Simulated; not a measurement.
# O2Rb2Hg, PBE: a self-consistent calculation at fixed positions

Program: an electronic-structure code (development build), plane waves with its own PAW datasets. The cell matches entry 1537429 of the Crystallography Open Database, at 1.000 times its volume per atom.

## Input

Lengths are in Å, energies in eV and positions fractional. Keys for the starting density, mixing and convergence are left out.

```yaml
crystal:
  lattice:
    - [0.0, 4.129684, 0.0]
    - [4.129684, 0.0, 0.0]
    - [2.064842, 2.064842, -7.094457]
  atoms:
    - { symbol: O, position: [0.138, 0.138, 0.724] }
    - { symbol: O, position: [0.862, 0.862, 0.276] }
    - { symbol: Rb, position: [0.338, 0.338, 0.324] }
    - { symbol: Rb, position: [0.662, 0.662, 0.676] }
    - { symbol: Hg, position: [0.0, 0.0, 0.0] }
kpoints:
  mp_grid: { grid: [5, 5, 3], shift: [0.0, 0.0, 0.0] }
magnetization:
  spin_polarized: false
scf:
  occupations: { method: fermi_dirac }
  lower_state_search: "off"
hamiltonian:
  pseudopotentials: { kind: paw }
  xc: pbe
basis:
  ecutwfc: 420
```

## Result

- Free energy: -21483.2380 eV per cell, -4296.6476 eV per atom (its zero depends on the PAW datasets)
- Energy extrapolated to zero smearing: -21483.2380 eV per cell
- Valence electrons: 50
- k-points at the start of the run: 24
- Spin: not polarised

Electrons near each atom are the smooth valence density's integral over a sphere (radii in Å: O 0.95, Rb 1.40, Hg 1.40). The spheres may overlap, only waves up to 11 Å⁻¹ are summed, and the values aren't ionic charges.

| Atom | Electrons |
|---|---|
| O 1 | 5.59 |
| O 2 | 5.59 |
| Rb 3 | 7.49 |
| Rb 4 | 7.49 |
| Hg 5 | 18.92 |

Long-wave Fourier components of the smooth valence density, as its integral over the cell times exp(-iG·r), in electrons:

| h k l | d, Å | Re | Im |
|---|---|---|---|
| 0 0 1 | 7.095 | 9.36 | 0.00 |
| 0 1 0 | 3.965 | 15.9 | 0.00 |
| 0 1 1 | 3.965 | 15.9 | 0.00 |
| 1 0 0 | 3.965 | 15.9 | 0.00 |
| 1 0 1 | 3.965 | 15.9 | 0.00 |
| 0 0 2 | 3.547 | -1.73 | 0.00 |
| 0 1 2 | 3.111 | 13.6 | 0.00 |
| 0 1 -1 | 3.111 | 13.6 | 0.00 |
| 1 0 2 | 3.111 | 13.6 | 0.00 |
| 1 0 -1 | 3.111 | 13.6 | 0.00 |
| 1 1 1 | 2.920 | 29.0 | 0.00 |
| 1 -1 0 | 2.920 | 29.0 | 0.00 |
| 1 1 0 | 2.700 | 6.67 | 0.00 |
| 1 1 2 | 2.700 | 6.67 | 0.00 |

This state isn't known to be the ground state.
